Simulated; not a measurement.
# Nd6Sb2O6, PBE: a self-consistent calculation at fixed positions

Program: an electronic-structure code (development build), plane waves with its own PAW datasets. The cell is a known structure type with other elements put in, then strained and with its atoms displaced. It was generated, and needn't be a real material.

## Input

Lengths are in Å, energies in eV and positions fractional. Keys for the starting density, mixing and convergence are left out.

```yaml
crystal:
  lattice:
    - [-0.028714, 4.009815, -0.016847]
    - [6.781869, -2.053364, -0.005933]
    - [-1.020844, 2.057029, -11.002328]
  atoms:
    - { symbol: Nd, position: [0.085213, 0.778533, 0.553209] }
    - { symbol: Nd, position: [0.858273, 0.195646, 0.440096] }
    - { symbol: Nd, position: [0.300711, 0.905723, 0.202515] }
    - { symbol: Nd, position: [0.670446, 0.104727, 0.820994] }
    - { symbol: Nd, position: [0.879765, 0.644375, 0.915366] }
    - { symbol: Nd, position: [0.101609, 0.355243, 0.099354] }
    - { symbol: Sb, position: [0.351778, 0.445126, 0.692679] }
    - { symbol: Sb, position: [0.588814, 0.554453, 0.295627] }
    - { symbol: O, position: [0.309845, 0.054752, 0.410269] }
    - { symbol: O, position: [0.6992, 0.957902, 0.585791] }
    - { symbol: O, position: [0.316468, 0.678142, 0.002512] }
    - { symbol: O, position: [0.62128, 0.334047, 0.977449] }
    - { symbol: O, position: [0.954019, 0.07684, 0.222727] }
    - { symbol: O, position: [0.026381, 0.909172, 0.825425] }
kpoints:
  mp_grid: { grid: [5, 3, 2], shift: [0.0, 0.5, 0.5] }
magnetization:
  spin_polarized: false
scf:
  occupations: { method: fermi_dirac }
  lower_state_search: "off"
hamiltonian:
  pseudopotentials: { kind: paw }
  xc: pbe
basis:
  ecutwfc: 420
```

## Result

- Free energy: -60371.7365 eV per cell, -4312.2669 eV per atom (its zero depends on the PAW datasets)
- Energy extrapolated to zero smearing: -60370.0212 eV per cell
- Valence electrons: 150
- k-points at the start of the run: 15
- Spin: not polarised

Electrons near each atom are the smooth valence density's integral over a sphere (radii in Å: Nd 1.40, Sb 1.40, O 0.95). The spheres may overlap, only waves up to 11 Å⁻¹ are summed, and the values aren't ionic charges.

| Atom | Electrons |
|---|---|
| Nd 1 | 11.49 |
| Nd 2 | 11.60 |
| Nd 3 | 11.67 |
| Nd 4 | 11.56 |
| Nd 5 | 11.84 |
| Nd 6 | 11.59 |
| Sb 7 | 13.13 |
| Sb 8 | 13.18 |
| O 9 | 5.69 |
| O 10 | 5.63 |
| O 11 | 5.68 |
| O 12 | 5.70 |
| O 13 | 5.69 |
| O 14 | 5.66 |

Long-wave Fourier components of the smooth valence density, as its integral over the cell times exp(-iG·r), in electrons:

| h k l | d, Å | Re | Im |
|---|---|---|---|
| 0 0 1 | 10.996 | 3.07 | -2.49 |
| 0 1 0 | 6.740 | 0.71 | 0.05 |
| 0 1 -1 | 5.989 | -11.1 | 2.54 |
| 0 1 1 | 5.531 | -16.8 | -1.19 |
| 0 0 2 | 5.498 | -3.54 | 4.93 |
| 0 1 -2 | 4.459 | -4.48 | -3.73 |
| 0 1 2 | 4.086 | -0.12 | 7.23 |
| 1 -1 1 | 3.821 | -5.11 | -4.74 |
| 1 0 0 | 3.783 | 3.99 | -0.94 |
| 1 -1 0 | 3.778 | 0.79 | 0.24 |
| 1 0 1 | 3.761 | -4.58 | 0.21 |
| 0 0 3 | 3.665 | -4.87 | 10.6 |
| 1 -1 2 | 3.462 | -0.68 | -5.38 |
| 1 0 -1 | 3.418 | 7.38 | -0.88 |

This state isn't known to be the ground state.
